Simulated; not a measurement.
# Li4Hg3, RPBE: a self-consistent calculation at fixed positions

Program: an electronic-structure code (development build), plane waves with its own PAW datasets. The cell is a crystal's, with a point defect. It was generated, and needn't be a real material.

## Input

Lengths are in Å, energies in eV and positions fractional. Keys for the starting density, mixing and convergence are left out.

```yaml
crystal:
  lattice:
    - [3.301924, -0.005405, -3.309792]
    - [-0.070557, 6.569993, -0.059747]
    - [3.326083, -0.065152, 3.333951]
  atoms:
    - { symbol: Li, position: [0.972346, 0.007877, 0.990233] }
    - { symbol: Li, position: [0.979352, 0.513283, 0.975951] }
    - { symbol: Li, position: [0.500489, 0.986808, 0.486695] }
    - { symbol: Li, position: [0.493415, 0.524239, 0.549681] }
    - { symbol: Hg, position: [0.000813, 0.246466, 0.486713] }
    - { symbol: Hg, position: [0.505, 0.24924, 0.98437] }
    - { symbol: Hg, position: [0.461593, 0.752852, 0.02024] }
kpoints:
  mp_grid: { grid: [4, 3, 4], shift: [0.0, 0.0, 0.0] }
magnetization:
  spin_polarized: false
scf:
  occupations: { method: tetrahedron }
  lower_state_search: "off"
hamiltonian:
  pseudopotentials: { kind: paw }
  xc: rpbe
basis:
  ecutwfc: 420
```

## Result

- Free energy: -42307.6035 eV per cell, -6043.9434 eV per atom (its zero depends on the PAW datasets)
- Valence electrons: 72
- k-points at the start of the run: 26
- Spin: not polarised

Electrons near each atom are the smooth valence density's integral over a sphere (radii in Å: Li 1.40, Hg 1.40). The spheres may overlap, only waves up to 11 Å⁻¹ are summed, and the values aren't ionic charges.

| Atom | Electrons |
|---|---|
| Li 1 | 2.66 |
| Li 2 | 2.62 |
| Li 3 | 2.64 |
| Li 4 | 2.63 |
| Hg 5 | 18.57 |
| Hg 6 | 18.59 |
| Hg 7 | 18.61 |

Long-wave Fourier components of the smooth valence density, as its integral over the cell times exp(-iG·r), in electrons:

| h k l | d, Å | Re | Im |
|---|---|---|---|
| 0 1 0 | 6.568 | 0.84 | -17.3 |
| 0 0 1 | 4.708 | 16.2 | -0.83 |
| 1 0 0 | 4.675 | -15.8 | -2.86 |
| 0 1 -1 | 3.878 | -2.11 | 15.4 |
| 1 -1 0 | 3.813 | -3.97 | 14.8 |
| 1 1 0 | 3.805 | 3.93 | -14.6 |
| 0 1 1 | 3.777 | 1.91 | 13.0 |
| 1 0 -1 | 3.321 | -32.0 | -1.20 |
| 1 0 1 | 3.313 | -32.9 | -2.87 |
| 0 2 0 | 3.284 | -32.7 | -1.02 |
| 1 1 -1 | 2.986 | 6.71 | 12.9 |
| 1 -1 1 | 2.984 | -0.12 | -12.3 |
| 1 -1 -1 | 2.943 | -7.46 | -13.9 |
| 1 1 1 | 2.933 | -0.77 | 13.2 |

This state isn't known to be the ground state.
